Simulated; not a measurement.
# CrF6Mg, PBE with spin-orbit coupling: a self-consistent calculation at fixed positions

Program: an electronic-structure code (development build), plane waves with its own PAW datasets. The cell is strained, with displaced atoms. It was generated, and needn't be a real material.

## Input

Lengths are in Å, energies in eV and positions fractional. Keys for the starting density, mixing and convergence are left out.

```yaml
crystal:
  lattice:
    - [5.046881, -0.114006, -0.043856]
    - [-2.622173, 4.459185, 0.010183]
    - [0.028082, -2.946455, 4.203773]
  atoms:
    - { symbol: Cr, position: [0.998836, 9.2e-05, 0.998618], spin: 3, spin_axis: [0.48263, 0.87494, 0.03942] }
    - { symbol: F, position: [0.23496, 0.89538, 0.755537] }
    - { symbol: F, position: [0.833679, 0.087918, 0.741676] }
    - { symbol: F, position: [0.654286, 0.52457, 0.769603] }
    - { symbol: F, position: [0.771629, 0.131866, 0.251919] }
    - { symbol: F, position: [0.149717, 0.911992, 0.25311] }
    - { symbol: F, position: [0.35313, 0.510449, 0.256398] }
    - { symbol: Mg, position: [0.501239, 0.998627, 0.507486] }
kpoints:
  mp_grid: { grid: [5, 5, 4], shift: [0.0, 0.5, 0.5] }
magnetization:
  noncollinear: true
  spin_orbit: true
scf:
  occupations: { method: fermi_dirac }
hamiltonian:
  pseudopotentials: { kind: paw_fr }
  xc: pbe
basis:
  ecutwfc: 420
```

## Result

- Free energy: -10157.7036 eV per cell, -1269.7130 eV per atom (its zero depends on the PAW datasets)
- Energy extrapolated to zero smearing: -10157.6250 eV per cell
- Valence electrons: 66
- k-points at the start of the run: 100
- Spin: spinor wavefunctions
- Total spin moment of the cell: about (1.0, 1.8, 0.1) μB

Electrons near each atom are the smooth valence density's integral over a sphere (radii in Å: Cr 1.40, F 0.96, Mg 1.40). The spheres may overlap, only waves up to 11 Å⁻¹ are summed, and the values aren't ionic charges. The spin moments are the program's own, under a smooth weight round each atom that overlaps its neighbours', so an atom can show some of a neighbour's spin and they needn't add up to the total.

| Atom | Electrons | Spin moment (x, y, z), μB |
|---|---|---|
| Cr 1 | 15.00 | 0.86, 1.56, 0.07 |
| F 2 | 6.76 | 0.08, 0.14, 0.01 |
| F 3 | 6.77 | 0.06, 0.10, 0.01 |
| F 4 | 6.75 | 0.09, 0.16, 0.01 |
| F 5 | 6.74 | 0.06, 0.12, 0.01 |
| F 6 | 6.74 | 0.07, 0.12, 0.01 |
| F 7 | 6.75 | 0.06, 0.10, 0.01 |
| Mg 8 | 10.72 | 0.00, 0.00, 0.00 |

Long-wave Fourier components of the smooth valence density, as its integral over the cell times exp(-iG·r), in electrons:

| h k l | d, Å | Re | Im |
|---|---|---|---|
| 1 -1 0 | 4.223 | 3.52 | 0.49 |
| 0 0 1 | 4.195 | 3.01 | 0.38 |
| 0 1 -1 | 4.160 | 4.39 | -1.00 |
| 1 0 0 | 4.040 | 3.68 | 0.63 |
| 1 -1 1 | 3.618 | 24.8 | -0.71 |
| 0 1 0 | 3.595 | 24.6 | 0.62 |
| 1 0 -1 | 3.576 | 24.8 | 1.12 |
| 1 -1 -1 | 2.587 | 9.24 | -1.45 |
| 1 -2 1 | 2.586 | 0.50 | -1.61 |
| 0 1 -2 | 2.567 | 9.43 | 1.63 |
| 2 -1 0 | 2.521 | 0.71 | -1.11 |
| 1 0 1 | 2.516 | 7.80 | -0.35 |
| 1 1 -1 | 2.487 | 4.21 | 1.38 |
| 1 -2 0 | 2.205 | -17.5 | -2.45 |

This state isn't known to be the ground state.
